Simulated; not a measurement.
# W3ScH4O16, r2SCAN: a self-consistent calculation at fixed positions

Program: an electronic-structure code (development build), plane waves with its own PAW datasets. The cell is a crystal's, with a point defect. It was generated, and needn't be a real material.

## Input

Lengths are in Å, energies in eV and positions fractional. Keys for the starting density, mixing and convergence are left out.

```yaml
crystal:
  lattice:
    - [0.014932, 5.424382, 0.001953]
    - [3.258727, -2.701551, 4.243368]
    - [6.966171, -2.694549, -4.316196]
  atoms:
    - { symbol: W, position: [0.164614, 0.619459, 0.390594] }
    - { symbol: W, position: [0.18864, 0.121216, 0.878375] }
    - { symbol: Sc, position: [0.841764, 0.884099, 0.113242] }
    - { symbol: W, position: [0.838226, 0.363158, 0.627896] }
    - { symbol: H, position: [0.491734, 0.757752, 0.719603] }
    - { symbol: H, position: [0.46456, 0.23751, 0.231768] }
    - { symbol: H, position: [0.005137, 0.013742, 0.499793] }
    - { symbol: H, position: [0.973042, 0.507738, 0.998277] }
    - { symbol: O, position: [0.173599, 0.606183, 0.586503] }
    - { symbol: O, position: [0.196156, 0.117384, 0.073494] }
    - { symbol: O, position: [0.986944, 0.608417, 0.170541] }
    - { symbol: O, position: [0.990667, 0.164277, 0.663135] }
    - { symbol: O, position: [0.815205, 0.89293, 0.911299] }
    - { symbol: O, position: [0.791123, 0.372248, 0.420187] }
    - { symbol: O, position: [0.017632, 0.851833, 0.320146] }
    - { symbol: O, position: [0.01252, 0.367099, 0.838787] }
    - { symbol: O, position: [0.49093, 0.858944, 0.370171] }
    - { symbol: O, position: [0.457606, 0.351161, 0.86995] }
    - { symbol: O, position: [0.210364, 0.880007, 0.868889] }
    - { symbol: O, position: [0.222726, 0.385343, 0.367324] }
    - { symbol: O, position: [0.553573, 0.658825, 0.129075] }
    - { symbol: O, position: [0.508067, 0.131715, 0.627291] }
    - { symbol: O, position: [0.772051, 0.592387, 0.627277] }
    - { symbol: O, position: [0.757168, 0.101101, 0.137275] }
kpoints:
  mp_grid: { grid: [4, 4, 3], shift: [0.0, 0.0, 0.0] }
magnetization:
  spin_polarized: false
scf:
  occupations: { method: fermi_dirac }
  lower_state_search: "off"
hamiltonian:
  pseudopotentials: { kind: paw }
  xc: r2scan
basis:
  ecutwfc: 500
```

## Result

- Free energy: -42443.3290 eV per cell, -1768.4720 eV per atom (its zero depends on the PAW datasets)
- Energy extrapolated to zero smearing: -42442.9834 eV per cell
- Valence electrons: 153
- k-points at the start of the run: 26
- Spin: not polarised

Electrons near each atom are the smooth valence density's integral over a sphere (radii in Å: W 1.40, Sc 1.40, H 0.66, O 0.95). The spheres may overlap, only waves up to 11 Å⁻¹ are summed, and the values aren't ionic charges.

| Atom | Electrons |
|---|---|
| W 1 | 15.88 |
| W 2 | 17.12 |
| Sc 3 | 14.22 |
| W 4 | 17.02 |
| H 5 | 0.29 |
| H 6 | 0.29 |
| H 7 | 0.27 |
| H 8 | 0.31 |
| O 9 | 6.16 |
| O 10 | 5.98 |
| O 11 | 5.67 |
| O 12 | 6.12 |
| O 13 | 5.80 |
| O 14 | 5.98 |
| O 15 | 5.86 |
| O 16 | 5.87 |
| O 17 | 5.68 |
| O 18 | 6.20 |
| O 19 | 6.13 |
| O 20 | 5.86 |
| O 21 | 5.65 |
| O 22 | 5.77 |
| O 23 | 6.02 |
| O 24 | 5.56 |

Long-wave Fourier components of the smooth valence density, as its integral over the cell times exp(-iG·r), in electrons:

| h k l | d, Å | Re | Im |
|---|---|---|---|
| 0 0 1 | 8.158 | -1.66 | 3.12 |
| 0 1 0 | 5.328 | -1.36 | -3.91 |
| 1 0 0 | 4.705 | 30.4 | -1.97 |
| 0 1 1 | 4.684 | 55.5 | 0.43 |
| 1 -1 -1 | 4.683 | 30.2 | -2.71 |
| 1 0 -1 | 4.579 | -2.00 | -2.62 |
| 1 -1 0 | 4.576 | -3.87 | -0.98 |
| 0 1 -1 | 4.267 | 1.82 | 0.03 |
| 0 0 2 | 4.079 | 0.11 | 1.23 |
| 1 0 1 | 3.709 | 1.01 | 0.02 |
| 1 -1 -2 | 3.689 | -0.19 | -3.17 |
| 1 -1 1 | 3.536 | 43.7 | -2.20 |
| 1 0 -2 | 3.530 | -38.8 | -0.58 |
| 0 1 2 | 3.410 | -1.23 | 1.37 |

This state isn't known to be the ground state.
